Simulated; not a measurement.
# Zn2Pr2, PBE: a self-consistent calculation at fixed positions

Program: an electronic-structure code (development build), plane waves with its own PAW datasets. The cell matches entry 1538771 of the Crystallography Open Database, at 1.023 times its volume per atom.

## Input

Lengths are in Å, energies in eV and positions fractional. Keys for the starting density, mixing and convergence are left out.

```yaml
crystal:
  lattice:
    - [3.71219195, 3.71219195, 0.0]
    - [3.71219195, -3.71219195, 0.0]
    - [0.0, 0.0, 3.71219195]
  atoms:
    - { symbol: Zn, position: [0.0, 0.5, 0.5] }
    - { symbol: Zn, position: [0.5, 0.0, 0.5] }
    - { symbol: Pr, position: [0.0, 0.0, 0.0], spin: 2.0 }
    - { symbol: Pr, position: [0.5, 0.5, 0.0], spin: 2.0 }
kpoints:
  mp_grid: { grid: [4, 4, 5], shift: [0.0, 0.0, 0.5] }
magnetization:
  spin_polarized: true
scf:
  occupations: { method: cold, width: 0.0115 }
hamiltonian:
  pseudopotentials: { kind: paw }
  xc: pbe
basis:
  ecutwfc: 420
```

## Result

- Free energy: -20508.1527 eV per cell, -5127.0382 eV per atom (its zero depends on the PAW datasets)
- Energy extrapolated to zero smearing: -20508.1526 eV per cell
- Valence electrons: 50
- k-points at the start of the run: 42 (the crystal's symmetry wasn't imposed)
- Spin: collinear
- Total spin moment of the cell: about 5.3 μB

Electrons near each atom are the smooth valence density's integral over a sphere (radii in Å: Zn 1.40, Pr 1.40). The spheres may overlap, only waves up to 11 Å⁻¹ are summed, and the values aren't ionic charges. The spin moments are the program's own, from other spheres that don't overlap.

| Atom | Electrons | Spin moment, μB |
|---|---|---|
| Zn 1 | 11.22 | 0.05 |
| Zn 2 | 11.22 | 0.05 |
| Pr 3 | 10.47 | 2.31 |
| Pr 4 | 10.47 | 2.31 |

Long-wave Fourier components of the smooth valence density, as its integral over the cell times exp(-iG·r), in electrons:

| h k l | d, Å | Re | Im |
|---|---|---|---|
| 0 0 1 | 3.712 | -4.30 | 0.00 |
| 1 1 0 | 3.712 | -4.30 | 0.00 |
| 1 -1 0 | 3.712 | -4.33 | 0.00 |
| 0 2 0 | 2.625 | 24.6 | 0.00 |
| 1 1 1 | 2.625 | 24.6 | 0.00 |
| 1 1 -1 | 2.625 | 24.6 | 0.00 |
| 1 -1 1 | 2.625 | 24.6 | 0.00 |
| 1 -1 -1 | 2.625 | 24.6 | 0.00 |
| 2 0 0 | 2.625 | 24.6 | 0.00 |
| 0 2 1 | 2.143 | -7.22 | 0.00 |
| 0 2 -1 | 2.143 | -7.23 | 0.00 |
| 2 0 1 | 2.143 | -7.22 | 0.00 |
| 2 0 -1 | 2.143 | -7.23 | 0.00 |
| 0 0 2 | 1.856 | 15.8 | 0.00 |

This state isn't known to be the ground state. An open f shell has many self-consistent states, and a run often ends in a higher one.
